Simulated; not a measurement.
# Lu2O6B2, r2SCAN: a self-consistent calculation at fixed positions

Program: an electronic-structure code (development build), plane waves with its own PAW datasets. The cell is strained, with displaced atoms. It was generated, and needn't be a real material.

## Input

Lengths are in Å, energies in eV and positions fractional. Keys for the starting density, mixing and convergence are left out.

```yaml
crystal:
  lattice:
    - [2.486728, 4.326192, 0.025575]
    - [-2.4676, 4.315148, 0.02341]
    - [-2.471596, 1.465791, 5.504374]
  atoms:
    - { symbol: Lu, position: [0.98065, 0.007269, 0.001934] }
    - { symbol: Lu, position: [0.500307, 0.993708, 0.499788] }
    - { symbol: O, position: [0.988417, 0.782568, 0.746711] }
    - { symbol: O, position: [0.256768, 0.212105, 0.744135] }
    - { symbol: O, position: [0.549993, 0.487033, 0.750924] }
    - { symbol: O, position: [0.030892, 0.220416, 0.244727] }
    - { symbol: O, position: [0.765329, 0.770798, 0.254303] }
    - { symbol: O, position: [0.470135, 0.505943, 0.255226] }
    - { symbol: B, position: [0.258079, 0.490166, 0.746211] }
    - { symbol: B, position: [0.770281, 0.489532, 0.244514] }
kpoints:
  mp_grid: { grid: [4, 5, 4], shift: [0.0, 0.5, 0.5] }
magnetization:
  spin_polarized: false
scf:
  occupations: { method: fermi_dirac, width: 0.0303 }
  lower_state_search: "off"
hamiltonian:
  pseudopotentials: { kind: paw }
  xc: r2scan
basis:
  ecutwfc: 500
```

## Result

- Free energy: -33229.1556 eV per cell, -3322.9156 eV per atom (its zero depends on the PAW datasets)
- Energy extrapolated to zero smearing: -33229.1556 eV per cell
- Valence electrons: 92
- k-points at the start of the run: 40
- Spin: not polarised

Electrons near each atom are the smooth valence density's integral over a sphere (radii in Å: Lu 1.40, O 0.95, B 1.15). The spheres may overlap, only waves up to 11 Å⁻¹ are summed, and the values aren't ionic charges.

| Atom | Electrons |
|---|---|
| Lu 1 | 22.97 |
| Lu 2 | 22.87 |
| O 3 | 5.89 |
| O 4 | 5.91 |
| O 5 | 5.90 |
| O 6 | 5.99 |
| O 7 | 5.92 |
| O 8 | 5.85 |
| B 9 | 4.88 |
| B 10 | 5.15 |

Long-wave Fourier components of the smooth valence density, as the integral over the cell of the density times exp(-iG·r), in electrons:

| h k l | d, Å | Re | Im |
|---|---|---|---|
| 0 0 1 | 5.497 | -0.41 | -0.29 |
| 1 0 0 | 4.173 | 0.49 | 2.45 |
| 1 1 0 | 4.168 | 0.57 | 0.47 |
| 0 1 1 | 4.157 | 0.72 | -1.51 |
| 1 1 1 | 3.845 | 29.6 | 2.27 |
| 1 0 -1 | 3.807 | 29.2 | 3.35 |
| 0 1 0 | 3.798 | 29.0 | -0.45 |
| 1 0 1 | 2.987 | 42.2 | 1.34 |
| 0 1 2 | 2.980 | 41.3 | -0.59 |
| 1 1 -1 | 2.966 | 41.8 | 1.20 |
| 0 0 2 | 2.748 | 4.80 | -0.69 |
| 1 1 2 | 2.636 | -0.73 | 0.83 |
| 1 0 -2 | 2.610 | -0.14 | 3.09 |
| 0 1 -1 | 2.608 | -0.41 | -1.82 |

This state isn't known to be the ground state.
